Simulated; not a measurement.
# MnO3Sr, PBEsol +U with spin-orbit coupling: a self-consistent calculation at fixed positions

Program: an electronic-structure code (development build), plane waves with its own PAW datasets. The cell is a known structure type with other elements put in, at an estimated volume, with no exact symmetry. It was generated, and needn't be a real material.

## Input

Lengths are in Å, energies in eV and positions fractional. Keys for the starting density, mixing and convergence are left out.

```yaml
crystal:
  lattice:
    - [3.87744841, 0.0, 0.0]
    - [0.0, 3.87744841, 0.0]
    - [0.0, 0.0, 3.87744841]
  atoms:
    - { symbol: Mn, position: [0.986074643, 0.006221496, 0.951833892] }
    - { symbol: O, position: [0.523773999, 0.98315092, 0.017018047] }
    - { symbol: O, position: [0.998965196, 0.540211106, 0.001109369] }
    - { symbol: O, position: [0.003550442, 0.015300894, 0.496801014] }
    - { symbol: Sr, position: [0.498618536, 0.494545718, 0.51281816] }
kpoints:
  mp_grid: { grid: [5, 5, 5], shift: [0.0, 0.0, 0.0] }
magnetization:
  noncollinear: true
  spin_orbit: true
scf:
  occupations: { method: fermi_dirac }
hamiltonian:
  pseudopotentials: { kind: paw_fr }
  xc: pbesol
  hubbard:
    projectors: all-electron-ortho-atomic
    sites: [{ species: Mn, l: d, u_eff: 3.74 }]
basis:
  ecutwfc: 420
```

## Result

- Free energy: -9043.1586 eV per cell, -1808.6317 eV per atom (its zero depends on the PAW datasets)
- Energy extrapolated to zero smearing: -9043.1097 eV per cell
- Valence electrons: 43
- k-points at the start of the run: 63
- Spin: spinor wavefunctions, with every site's spin moment under 0.01 μB

Electrons near each atom are the smooth valence density's integral over a sphere (radii in Å: Mn 1.40, O 0.95, Sr 1.40). The spheres may overlap, only waves up to 11 Å⁻¹ are summed, and the values aren't ionic charges.

| Atom | Electrons |
|---|---|
| Mn 1 | 15.88 |
| O 2 | 5.66 |
| O 3 | 5.66 |
| O 4 | 5.68 |
| Sr 5 | 8.07 |

Eigenvalues of the Hubbard occupation matrices (spin and orbital together):

- Mn 1 3d: 0.25 0.25 0.35 0.35 0.36 0.36 0.71 0.71 0.97 0.97

Long-wave Fourier components of the smooth valence density, as its integral over the cell times exp(-iG·r), in electrons:

| h k l | d, Å | Re | Im |
|---|---|---|---|
| 0 0 1 | 3.877 | 10.2 | 3.29 |
| 0 1 0 | 3.877 | 10.8 | 0.67 |
| 1 0 0 | 3.877 | 10.7 | 1.65 |
| 0 1 1 | 2.742 | 9.37 | 3.77 |
| 0 1 -1 | 2.742 | 9.03 | -0.38 |
| 1 0 1 | 2.742 | 8.95 | 4.51 |
| 1 0 -1 | 2.742 | 9.34 | -1.30 |
| 1 1 0 | 2.742 | 9.65 | 1.39 |
| 1 -1 0 | 2.742 | 9.74 | 1.42 |
| 1 1 1 | 2.239 | -5.41 | 4.76 |
| 1 1 -1 | 2.239 | -5.17 | -1.37 |
| 1 -1 1 | 2.239 | -5.47 | 3.85 |
| 1 -1 -1 | 2.239 | -5.05 | -2.23 |
| 0 0 2 | 1.939 | 16.5 | 3.23 |

A later search on this cell and these settings reached a lower state, so the state above isn't the ground state.
